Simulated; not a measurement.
# O4Cu2Ga2, r2SCAN +U with spin-orbit coupling: a self-consistent calculation at fixed positions

Program: an electronic-structure code (development build), plane waves with its own PAW datasets. The cell is a known structure type with other elements put in, then strained and with its atoms displaced. It was generated, and needn't be a real material.

## Input

Lengths are in Å, energies in eV and positions fractional. Keys for the starting density, mixing and convergence are left out.

```yaml
crystal:
  lattice:
    - [2.876141, 0.001778, -0.028147]
    - [-1.436531, 2.569328, -0.017408]
    - [-0.11488, -0.148368, 11.821749]
  atoms:
    - { symbol: O, position: [0.316952, 0.60739, 0.085177] }
    - { symbol: O, position: [0.650675, 0.270971, 0.577156] }
    - { symbol: O, position: [0.252374, 0.63836, 0.403923] }
    - { symbol: O, position: [0.70261, 0.437689, 0.926973] }
    - { symbol: Cu, position: [0.376881, 0.682307, 0.255421], spin: 1, spin_axis: [0.99995, 0.00062, -0.00979] }
    - { symbol: Cu, position: [0.672262, 0.307031, 0.732576], spin: 1, spin_axis: [0.99995, 0.00062, -0.00979] }
    - { symbol: Ga, position: [0.016172, 0.995997, 0.985399] }
    - { symbol: Ga, position: [0.890607, 0.951565, 0.505734] }
kpoints:
  mp_grid: { grid: [7, 7, 2], shift: [0.5, 0.5, 0.0] }
magnetization:
  noncollinear: true
  spin_orbit: true
scf:
  occupations: { method: fermi_dirac }
hamiltonian:
  pseudopotentials: { kind: paw_fr }
  xc: r2scan
  hubbard:
    projectors: all-electron-ortho-atomic
    sites: [{ species: Cu, l: d, u_eff: 3.95 }]
basis:
  ecutwfc: 500
```

## Result

- Free energy: -23105.4742 eV per cell, -2888.1843 eV per atom (its zero depends on the PAW datasets)
- Energy extrapolated to zero smearing: -23105.4569 eV per cell
- Valence electrons: 88
- k-points at the start of the run: 98
- Spin: spinor wavefunctions
- Total spin moment of the cell: about (-0.1, 0.0, 0.0) μB

Electrons near each atom are the smooth valence density's integral over a sphere (radii in Å: O 0.95, Cu 1.40, Ga 1.40). The spheres may overlap, only waves up to 11 Å⁻¹ are summed, and the values aren't ionic charges. The spin moments are the program's own, under a smooth weight round each atom that overlaps its neighbours', so an atom can show some of a neighbour's spin and they needn't add up to the total.

| Atom | Electrons | Spin moment (x, y, z), μB |
|---|---|---|
| O 1 | 5.74 | -0.01, 0.00, 0.00 |
| O 2 | 5.98 | 0.00, 0.00, 0.00 |
| O 3 | 5.79 | -0.01, 0.00, 0.00 |
| O 4 | 5.98 | 0.00, 0.00, 0.00 |
| Cu 5 | 18.79 | -0.06, 0.00, 0.00 |
| Cu 6 | 18.57 | 0.00, 0.00, 0.00 |
| Ga 7 | 13.94 | 0.00, 0.00, 0.00 |
| Ga 8 | 13.53 | 0.00, 0.00, 0.00 |

Eigenvalues of the Hubbard occupation matrices (spin and orbital together):

- Cu 5 3d: 0.85 0.91 0.99 0.99 0.99 0.99 1.00 1.00 1.00 1.00
- Cu 6 3d: 0.92 0.92 0.99 0.99 0.99 0.99 1.00 1.00 1.00 1.00

Long-wave Fourier components of the smooth valence density, as the integral over the cell of the density times exp(-iG·r), in electrons:

| h k l | d, Å | Re | Im |
|---|---|---|---|
| 0 0 1 | 11.817 | -2.38 | 0.42 |
| 0 0 2 | 5.909 | -0.61 | -1.21 |
| 0 0 3 | 3.939 | 7.93 | 4.49 |
| 0 0 4 | 2.954 | 36.1 | 5.47 |
| 0 1 0 | 2.570 | -4.20 | 2.33 |
| 0 1 -1 | 2.524 | -32.4 | -2.52 |
| 1 0 0 | 2.510 | -6.49 | 6.31 |
| 1 -1 0 | 2.509 | -4.94 | 4.25 |
| 0 1 1 | 2.498 | 27.4 | 3.45 |
| 1 0 -1 | 2.470 | 30.5 | -9.69 |
| 1 -1 -1 | 2.456 | -23.1 | -0.84 |
| 1 -1 1 | 2.451 | 33.7 | -5.87 |
| 1 0 1 | 2.441 | -25.4 | -2.68 |
| 0 1 -2 | 2.378 | 26.2 | 2.37 |

This state isn't known to be the ground state.
